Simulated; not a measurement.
# C4MgGd8, a composed functional: a self-consistent calculation at fixed positions

Program: an electronic-structure code (development build), plane waves with its own PAW datasets. The system is an isolated atom, molecule or cluster in a periodic box.

## Input

Lengths are in Å, energies in eV and positions fractional. Keys for the starting density, mixing and convergence are left out.

```yaml
crystal:
  lattice:
    - [12.951269, 0.0, 0.0]
    - [0.0, 12.665169, 0.0]
    - [0.0, 0.0, 13.224318]
  atoms:
    - { symbol: C, position: [0.612256455, 0.548447893, 0.663732523] }
    - { symbol: C, position: [0.541513592, 0.69014959, 0.418706142] }
    - { symbol: C, position: [0.386022269, 0.449944954, 0.332044294] }
    - { symbol: C, position: [0.460124632, 0.305174212, 0.578283089] }
    - { symbol: Mg, position: [0.500450871, 0.497408869, 0.49840097] }
    - { symbol: Gd, position: [0.725579701, 0.60199119, 0.482068136] }
    - { symbol: Gd, position: [0.576101181, 0.529904287, 0.268754204] }
    - { symbol: Gd, position: [0.527176291, 0.28061932, 0.381826563] }
    - { symbol: Gd, position: [0.67841163, 0.352154869, 0.594416588] }
    - { symbol: Gd, position: [0.475242002, 0.71938068, 0.618527206] }
    - { symbol: Gd, position: [0.323512339, 0.645208828, 0.402328859] }
    - { symbol: Gd, position: [0.274420299, 0.397013654, 0.511873862] }
    - { symbol: Gd, position: [0.424488067, 0.468825179, 0.731245796] }
kpoints:
  mp_grid: { grid: [1, 1, 1], shift: [0.0, 0.0, 0.0] }
magnetization:
  spin_polarized: false
scf:
  occupations: { method: methfessel_paxton, width: 0.0196 }
  lower_state_search: "off"
hamiltonian:
  pseudopotentials: { kind: paw }
  xc: { exchange: rpw86, correlation: pbe }
basis:
  ecutwfc: 420
```

## Result

- Free energy: -78046.0666 eV per cell, -6003.5436 eV per atom (its zero depends on the PAW datasets)
- Energy extrapolated to zero smearing: -78046.0667 eV per cell
- Valence electrons: 170
- k-points at the start of the run: 1
- Spin: not polarised

Electrons near each atom are the smooth valence density's integral over a sphere (radii in Å: C 1.06, Mg 1.40, Gd 1.40). The spheres may overlap, only waves up to 11 Å⁻¹ are summed, and the values aren't ionic charges.

| Atom | Electrons |
|---|---|
| C 1 | 3.26 |
| C 2 | 3.26 |
| C 3 | 3.26 |
| C 4 | 3.25 |
| Mg 5 | 9.00 |
| Gd 6 | 15.79 |
| Gd 7 | 15.79 |
| Gd 8 | 15.80 |
| Gd 9 | 15.79 |
| Gd 10 | 15.78 |
| Gd 11 | 15.79 |
| Gd 12 | 15.79 |
| Gd 13 | 15.78 |

Long-wave Fourier components of the smooth valence density, as its integral over the cell times exp(-iG·r), in electrons:

| h k l | d, Å | Re | Im |
|---|---|---|---|
| 0 0 1 | 13.224 | -113 | -1.14 |
| 1 0 0 | 12.951 | -109 | 0.44 |
| 0 1 0 | 12.665 | -109 | -0.64 |
| 1 0 1 | 9.253 | 66.0 | -0.06 |
| 1 0 -1 | 9.253 | 63.2 | -0.90 |
| 0 1 1 | 9.147 | 70.0 | 1.71 |
| 0 1 -1 | 9.147 | 65.2 | -0.37 |
| 1 1 0 | 9.055 | 69.0 | 0.18 |
| 1 -1 0 | 9.055 | 63.5 | -0.33 |
| 1 1 1 | 7.471 | -31.0 | -0.38 |
| 1 1 -1 | 7.471 | -37.9 | 0.16 |
| 1 -1 1 | 7.471 | -42.7 | -0.16 |
| 1 -1 -1 | 7.471 | -22.1 | 0.98 |
| 0 0 2 | 6.612 | 23.5 | 1.55 |

A later search on this cell and these settings reached a state 3.2 meV per atom lower, so the state above isn't the ground state.
